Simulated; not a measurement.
# V2P2Na2O10, a composed functional: a self-consistent calculation at fixed positions

Program: an electronic-structure code (development build), plane waves with its own PAW datasets. The cell matches entry 1001468 of the Crystallography Open Database, at 1.036 times its volume per atom.

## Input

Lengths are in Å, energies in eV and positions fractional. Keys for the starting density, mixing and convergence are left out.

```yaml
crystal:
  lattice:
    - [6.608101, 0.0, 0.0]
    - [0.0, 8.56606, 0.0]
    - [-3.07341, 0.0, 6.520399]
  atoms:
    - { symbol: V, position: [0.7464, 0.2617, 0.0285] }
    - { symbol: V, position: [0.2536, 0.7617, 0.9715] }
    - { symbol: P, position: [0.2495, 0.4344, 0.2487] }
    - { symbol: P, position: [0.7505, 0.9344, 0.7513] }
    - { symbol: Na, position: [0.2473, 0.4129, 0.7167] }
    - { symbol: Na, position: [0.7527, 0.9129, 0.2833] }
    - { symbol: O, position: [0.7486, 0.1793, 0.7472] }
    - { symbol: O, position: [0.2514, 0.6793, 0.2528] }
    - { symbol: O, position: [0.8479, 0.0392, 0.1301] }
    - { symbol: O, position: [0.1521, 0.5392, 0.8699] }
    - { symbol: O, position: [0.0612, 0.3282, 0.0919] }
    - { symbol: O, position: [0.9388, 0.8282, 0.9081] }
    - { symbol: O, position: [0.6439, 0.463, 0.8664] }
    - { symbol: O, position: [0.3561, 0.963, 0.1336] }
    - { symbol: O, position: [0.4282, 0.1793, 0.8994] }
    - { symbol: O, position: [0.5718, 0.6793, 0.1006] }
kpoints:
  mp_grid: { grid: [3, 2, 3], shift: [0.5, 0.5, 0.5] }
magnetization:
  spin_polarized: false
scf:
  occupations: { method: fermi_dirac }
  lower_state_search: "off"
hamiltonian:
  pseudopotentials: { kind: paw }
  xc: { exchange: slater, correlation: pbe }
basis:
  ecutwfc: 420
```

## Result

- Free energy: -15454.8779 eV per cell, -965.9299 eV per atom (its zero depends on the PAW datasets)
- Energy extrapolated to zero smearing: -15454.6944 eV per cell
- Valence electrons: 114
- k-points at the start of the run: 5
- Spin: not polarised

Electrons near each atom are the smooth valence density's integral over a sphere (radii in Å: V 1.40, P 1.39, Na 1.40, O 0.95). The spheres may overlap, only waves up to 11 Å⁻¹ are summed, and the values aren't ionic charges.

| Atom | Electrons |
|---|---|
| V 1 | 12.21 |
| V 2 | 12.21 |
| P 3 | 5.07 |
| P 4 | 5.07 |
| Na 5 | 8.75 |
| Na 6 | 8.75 |
| O 7 | 5.33 |
| O 8 | 5.33 |
| O 9 | 5.43 |
| O 10 | 5.43 |
| O 11 | 5.70 |
| O 12 | 5.70 |
| O 13 | 5.29 |
| O 14 | 5.29 |
| O 15 | 5.29 |
| O 16 | 5.29 |

Long-wave Fourier components of the smooth valence density, as the integral over the cell of the density times exp(-iG·r), in electrons:

| h k l | d, Å | Re | Im |
|---|---|---|---|
| 0 0 1 | 6.520 | 53.3 | 0.00 |
| 1 0 0 | 5.977 | -0.81 | 0.00 |
| 1 0 -1 | 5.809 | -1.89 | 0.00 |
| 0 1 1 | 5.188 | 12.3 | -12.6 |
| 0 1 -1 | 5.188 | -12.3 | 12.6 |
| 1 1 0 | 4.902 | 16.3 | 22.1 |
| 1 -1 0 | 4.902 | -16.3 | 22.1 |
| 1 1 -1 | 4.808 | 30.2 | -4.02 |
| 1 -1 -1 | 4.808 | -30.2 | -4.02 |
| 0 2 0 | 4.283 | -9.18 | 11.8 |
| 1 0 1 | 3.691 | 3.49 | 0.00 |
| 0 2 1 | 3.580 | -16.5 | 0.51 |
| 0 2 -1 | 3.580 | -16.5 | 0.51 |
| 1 0 -2 | 3.573 | -1.61 | 0.00 |

This state isn't known to be the ground state.
